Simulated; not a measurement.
# Pt3LuCoCl2O2H4, PBE +U: a self-consistent calculation at fixed positions

Program: an electronic-structure code (development build), plane waves with its own PAW datasets. The cell is a stack of two films. It was generated, and needn't be a real material.

## Input

Lengths are in Å, energies in eV and positions fractional. Keys for the starting density, mixing and convergence are left out.

```yaml
crystal:
  lattice:
    - [3.910246, -0.011, 0.023764]
    - [0.261794, -5.695307, 0.02996]
    - [0.052701, -0.042615, 8.503424]
  atoms:
    - { symbol: Pt, position: [0.142798, 0.972675, 0.086991] }
    - { symbol: Pt, position: [0.632219, 0.224881, 0.273927] }
    - { symbol: Pt, position: [0.129054, 0.468498, 0.093183] }
    - { symbol: Lu, position: [0.645583, 0.708013, 0.275998] }
    - { symbol: Co, position: [0.082926, 0.745896, 0.79487] }
    - { symbol: Cl, position: [0.547481, 0.956295, 0.934703] }
    - { symbol: Cl, position: [0.583134, 0.548509, 0.660728] }
    - { symbol: O, position: [0.116336, 0.472951, 0.938612] }
    - { symbol: O, position: [0.034563, 0.04149, 0.653801] }
    - { symbol: H, position: [0.839064, 0.641838, 0.440279] }
    - { symbol: H, position: [0.245384, 0.310568, 0.930388] }
    - { symbol: H, position: [0.157293, 0.034669, 0.564918] }
    - { symbol: H, position: [0.897067, 0.188594, 0.667589] }
kpoints:
  mp_grid: { grid: [5, 3, 2], shift: [0.0, 0.0, 0.0] }
magnetization:
  spin_polarized: true
scf:
  occupations: { method: gaussian, width: 0.2964 }
hamiltonian:
  pseudopotentials: { kind: paw }
  xc: pbe
  hubbard:
    projectors: all-electron-ortho-atomic
    sites: [{ species: Co, l: d, u_eff: 5.66 }]
basis:
  ecutwfc: 420
```

## Result

- Free energy: -60765.4346 eV per cell, -4674.2642 eV per atom (its zero depends on the PAW datasets)
- Energy extrapolated to zero smearing: -60765.3751 eV per cell
- Valence electrons: 126
- k-points at the start of the run: 16
- Spin: collinear
- Total spin moment of the cell: about 2.9 μB

Electrons near each atom are the smooth valence density's integral over a sphere (radii in Å: Pt 1.40, Lu 1.40, Co 1.39, Cl 1.28, O 0.95, H 0.66). The spheres may overlap, only waves up to 11 Å⁻¹ are summed, and the values aren't ionic charges. The spin moments are the program's own, from other spheres that don't overlap.

| Atom | Electrons | Spin moment, μB |
|---|---|---|
| Pt 1 | 17.34 | 0.03 |
| Pt 2 | 16.85 | 0.01 |
| Pt 3 | 19.64 | 0.00 |
| Lu 4 | 23.18 | 0.00 |
| Co 5 | 16.24 | 2.45 |
| Cl 6 | 6.70 | 0.03 |
| Cl 7 | 6.23 | 0.05 |
| O 8 | 7.37 | 0.01 |
| O 9 | 6.08 | 0.01 |
| H 10 | 0.77 | 0.00 |
| H 11 | 0.96 | 0.00 |
| H 12 | 1.26 | 0.00 |
| H 13 | 0.99 | 0.00 |

Eigenvalues of the Hubbard occupation matrices (spin up; spin down):

- Co 5 3d: 0.99 1.00 1.00 1.00 1.00; 0.08 0.11 0.17 0.99 0.99

Long-wave Fourier components of the smooth valence density, as its integral over the cell times exp(-iG·r), in electrons:

| h k l | d, Å | Re | Im |
|---|---|---|---|
| 0 0 1 | 8.503 | 29.5 | -26.3 |
| 0 1 0 | 5.694 | -3.39 | 20.8 |
| 0 1 1 | 4.753 | -7.84 | 6.19 |
| 0 1 -1 | 4.710 | 7.97 | -1.41 |
| 0 0 2 | 4.251 | -28.7 | -8.99 |
| 1 0 0 | 3.905 | 9.93 | -2.08 |
| 1 0 1 | 3.565 | 38.2 | -1.99 |
| 1 0 -1 | 3.533 | -2.62 | -47.3 |
| 0 1 2 | 3.423 | -7.23 | -19.3 |
| 0 1 -2 | 3.390 | 13.4 | -13.0 |
| 1 1 0 | 3.296 | 0.21 | 1.93 |
| 1 -1 0 | 3.150 | 3.15 | -6.38 |
| 1 1 1 | 3.090 | -21.1 | 21.7 |
| 1 1 -1 | 3.057 | 4.30 | -4.39 |

This state isn't known to be the ground state.
